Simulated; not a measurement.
# F6Rb2Th, PBE: a self-consistent calculation at fixed positions

Program: an electronic-structure code (development build), plane waves with its own PAW datasets. The cell is strained, with displaced atoms. It was generated, and needn't be a real material.

## Input

Lengths are in Å, energies in eV and positions fractional. Keys for the starting density, mixing and convergence are left out.

```yaml
crystal:
  lattice:
    - [3.381965, 5.873904, -0.016537]
    - [-3.409592, 5.889854, -0.017969]
    - [0.000801, -0.011139, 3.791941]
  atoms:
    - { symbol: F, position: [0.220816, 0.7813, 0.478957] }
    - { symbol: F, position: [0.764738, 0.027978, 0.522455] }
    - { symbol: F, position: [0.002428, 0.210575, 0.49495] }
    - { symbol: Rb, position: [0.357694, 0.316125, 0.499692] }
    - { symbol: Rb, position: [0.676344, 0.654576, 0.48126] }
    - { symbol: F, position: [0.647777, 0.349638, 0.016735] }
    - { symbol: F, position: [0.361385, 0.007712, 0.985601] }
    - { symbol: F, position: [0.006018, 0.638535, 0.01471] }
    - { symbol: Th, position: [0.017863, 0.990464, 0.029297] }
kpoints:
  mp_grid: { grid: [3, 3, 5], shift: [0.5, 0.5, 0.0] }
magnetization:
  spin_polarized: false
scf:
  occupations: { method: fermi_dirac }
  lower_state_search: "off"
hamiltonian:
  pseudopotentials: { kind: paw }
  xc: pbe
basis:
  ecutwfc: 420
```

## Result

- Free energy: -24633.4209 eV per cell, -2737.0468 eV per atom (its zero depends on the PAW datasets)
- Energy extrapolated to zero smearing: -24633.4209 eV per cell
- Valence electrons: 72
- k-points at the start of the run: 23
- Spin: not polarised

Electrons near each atom are the smooth valence density's integral over a sphere (radii in Å: F 0.96, Rb 1.40, Th 1.40). The spheres may overlap, only waves up to 11 Å⁻¹ are summed, and the values aren't ionic charges.

| Atom | Electrons |
|---|---|
| F 1 | 6.76 |
| F 2 | 6.73 |
| F 3 | 6.75 |
| Rb 4 | 7.52 |
| Rb 5 | 7.49 |
| F 6 | 6.69 |
| F 7 | 6.70 |
| F 8 | 6.69 |
| Th 9 | 8.48 |

Long-wave Fourier components of the smooth valence density, as its integral over the cell times exp(-iG·r), in electrons:

| h k l | d, Å | Re | Im |
|---|---|---|---|
| 0 1 0 | 5.894 | 9.44 | -1.91 |
| 1 1 0 | 5.882 | 9.61 | 0.05 |
| 1 0 0 | 5.870 | 7.56 | -0.11 |
| 0 0 1 | 3.792 | -5.20 | -2.47 |
| 1 2 0 | 3.403 | 4.25 | -5.74 |
| 1 -1 0 | 3.396 | 0.57 | -8.16 |
| 2 1 0 | 3.389 | 3.31 | 4.04 |
| 1 1 -1 | 3.196 | -0.94 | 2.01 |
| 0 1 -1 | 3.194 | -1.91 | -0.19 |
| 1 0 -1 | 3.189 | 0.73 | 0.33 |
| 0 1 1 | 3.184 | 0.32 | 2.45 |
| 1 0 1 | 3.181 | 0.07 | -2.25 |
| 1 1 1 | 3.179 | -2.30 | -1.48 |
| 0 2 0 | 2.947 | -2.40 | -3.41 |

This state isn't known to be the ground state.
